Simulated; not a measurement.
# H2SLi4Au2Tl2, PBE: a self-consistent calculation at fixed positions

Program: an electronic-structure code (development build), plane waves with its own PAW datasets. The cell is a stack of two films. It was generated, and needn't be a real material.

## Input

Lengths are in Å, energies in eV and positions fractional. Keys for the starting density, mixing and convergence are left out.

```yaml
crystal:
  lattice:
    - [4.27336, 0.005246, -0.030492]
    - [2.132137, -3.797633, 0.074452]
    - [-0.083105, -0.282292, 12.029535]
  atoms:
    - { symbol: H, position: [0.39505, 0.673009, 0.036822] }
    - { symbol: H, position: [0.050236, 0.328881, 0.152226] }
    - { symbol: S, position: [0.356402, 0.676031, 0.226194] }
    - { symbol: Li, position: [0.052192, 0.709533, 0.32002] }
    - { symbol: Li, position: [0.377702, 0.04038, 0.674902] }
    - { symbol: Au, position: [0.749798, 0.382053, 0.491561] }
    - { symbol: Au, position: [0.065208, 0.725583, 0.845769] }
    - { symbol: Li, position: [0.37787, 0.029849, 0.406611] }
    - { symbol: Li, position: [0.703168, 0.401835, 0.753673] }
    - { symbol: Tl, position: [0.043253, 0.75627, 0.576172] }
    - { symbol: Tl, position: [0.406915, 0.057748, 0.945328] }
kpoints:
  mp_grid: { grid: [5, 5, 2], shift: [0.0, 0.0, 0.5] }
magnetization:
  spin_polarized: false
scf:
  occupations: { method: cold, width: 0.1215 }
  lower_state_search: "off"
hamiltonian:
  pseudopotentials: { kind: paw }
  xc: pbe
basis:
  ecutwfc: 420
```

## Result

- Free energy: -50936.2470 eV per cell, -4630.5679 eV per atom (its zero depends on the PAW datasets)
- Energy extrapolated to zero smearing: -50936.2485 eV per cell
- Valence electrons: 84
- k-points at the start of the run: 25
- Spin: not polarised

Electrons near each atom are the smooth valence density's integral over a sphere (radii in Å: H 0.66, S 1.32, Li 1.40, Au 1.40, Tl 1.40). The spheres may overlap, only waves up to 11 Å⁻¹ are summed, and the values aren't ionic charges.

| Atom | Electrons |
|---|---|
| H 1 | 0.52 |
| H 2 | 0.42 |
| S 3 | 5.25 |
| Li 4 | 3.75 |
| Li 5 | 2.72 |
| Au 6 | 17.96 |
| Au 7 | 17.87 |
| Li 8 | 2.76 |
| Li 9 | 2.71 |
| Tl 10 | 11.51 |
| Tl 11 | 11.32 |

Long-wave Fourier components of the smooth valence density, as its integral over the cell times exp(-iG·r), in electrons:

| h k l | d, Å | Re | Im |
|---|---|---|---|
| 0 0 1 | 12.019 | -9.73 | 18.6 |
| 0 0 2 | 6.009 | 16.3 | 14.9 |
| 0 0 3 | 4.006 | -22.2 | 16.3 |
| 0 1 0 | 3.797 | -4.63 | 13.1 |
| 1 0 0 | 3.727 | 10.1 | -3.71 |
| 1 1 0 | 3.721 | 9.21 | 6.49 |
| 0 1 1 | 3.671 | 4.24 | 10.0 |
| 1 0 -1 | 3.596 | -8.49 | -27.9 |
| 0 1 -1 | 3.573 | 20.8 | 4.11 |
| 1 1 1 | 3.566 | -25.8 | 7.03 |
| 1 1 -1 | 3.544 | -1.73 | 9.86 |
| 1 0 1 | 3.525 | -3.10 | -7.08 |
| 0 1 2 | 3.280 | -4.06 | -10.5 |
| 1 0 -2 | 3.219 | -7.89 | 8.37 |

This state isn't known to be the ground state.
